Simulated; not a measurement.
# NbCrF6, revPBE: a self-consistent calculation at fixed positions

Program: an electronic-structure code (development build), plane waves with its own PAW datasets. The cell is strained, with displaced atoms. It was generated, and needn't be a real material.

## Input

Lengths are in Å, energies in eV and positions fractional. Keys for the starting density, mixing and convergence are left out.

```yaml
crystal:
  lattice:
    - [-0.042104, 5.847459, 0.101551]
    - [5.336265, -0.042104, 0.102214]
    - [2.569104, 2.825207, -4.05153]
  atoms:
    - { symbol: Nb, position: [0.00285, 0.960015, 0.021678] }
    - { symbol: Cr, position: [0.514607, 0.536278, 0.941893] }
    - { symbol: F, position: [0.213762, 0.271759, 0.971601] }
    - { symbol: F, position: [0.226997, 0.767347, 0.974886] }
    - { symbol: F, position: [0.748484, 0.74764, 0.051556] }
    - { symbol: F, position: [0.758875, 0.246382, 0.018341] }
    - { symbol: F, position: [0.256961, 0.275439, 0.543715] }
    - { symbol: F, position: [0.76628, 0.778558, 0.439733] }
kpoints:
  mp_grid: { grid: [4, 4, 4], shift: [0.0, 0.0, 0.5] }
magnetization:
  spin_polarized: false
scf:
  occupations: { method: fermi_dirac }
  lower_state_search: "off"
hamiltonian:
  pseudopotentials: { kind: paw }
  xc: revpbe
basis:
  ecutwfc: 420
```

## Result

- Free energy: -12796.5289 eV per cell, -1599.5661 eV per atom (its zero depends on the PAW datasets)
- Energy extrapolated to zero smearing: -12796.4033 eV per cell
- Valence electrons: 69
- k-points at the start of the run: 32
- Spin: not polarised

Electrons near each atom are the smooth valence density's integral over a sphere (radii in Å: Nb 1.40, Cr 1.40, F 0.96). The spheres may overlap, only waves up to 11 Å⁻¹ are summed, and the values aren't ionic charges.

| Atom | Electrons |
|---|---|
| Nb 1 | 13.64 |
| Cr 2 | 13.03 |
| F 3 | 6.79 |
| F 4 | 6.95 |
| F 5 | 6.87 |
| F 6 | 6.72 |
| F 7 | 6.71 |
| F 8 | 6.87 |

Long-wave Fourier components of the smooth valence density, as its integral over the cell times exp(-iG·r), in electrons:

| h k l | d, Å | Re | Im |
|---|---|---|---|
| 1 0 0 | 4.862 | 0.93 | 1.10 |
| 1 0 1 | 4.698 | 9.40 | -3.99 |
| 0 1 0 | 4.567 | -2.22 | 4.51 |
| 0 1 1 | 4.410 | 3.02 | -1.34 |
| 0 0 1 | 4.149 | 31.3 | 1.57 |
| 1 -1 0 | 3.971 | 30.8 | 1.56 |
| 1 1 1 | 3.908 | 30.8 | -0.54 |
| 1 1 0 | 2.922 | 4.56 | 0.58 |
| 2 0 1 | 2.922 | 6.27 | -3.11 |
| 1 -1 1 | 2.874 | 3.26 | 0.32 |
| 1 -1 -1 | 2.864 | 4.81 | -1.45 |
| 1 1 2 | 2.773 | 6.87 | 5.80 |
| 0 2 1 | 2.667 | 3.27 | 1.25 |
| 1 0 -1 | 2.536 | -7.15 | 4.62 |

This state isn't known to be the ground state.
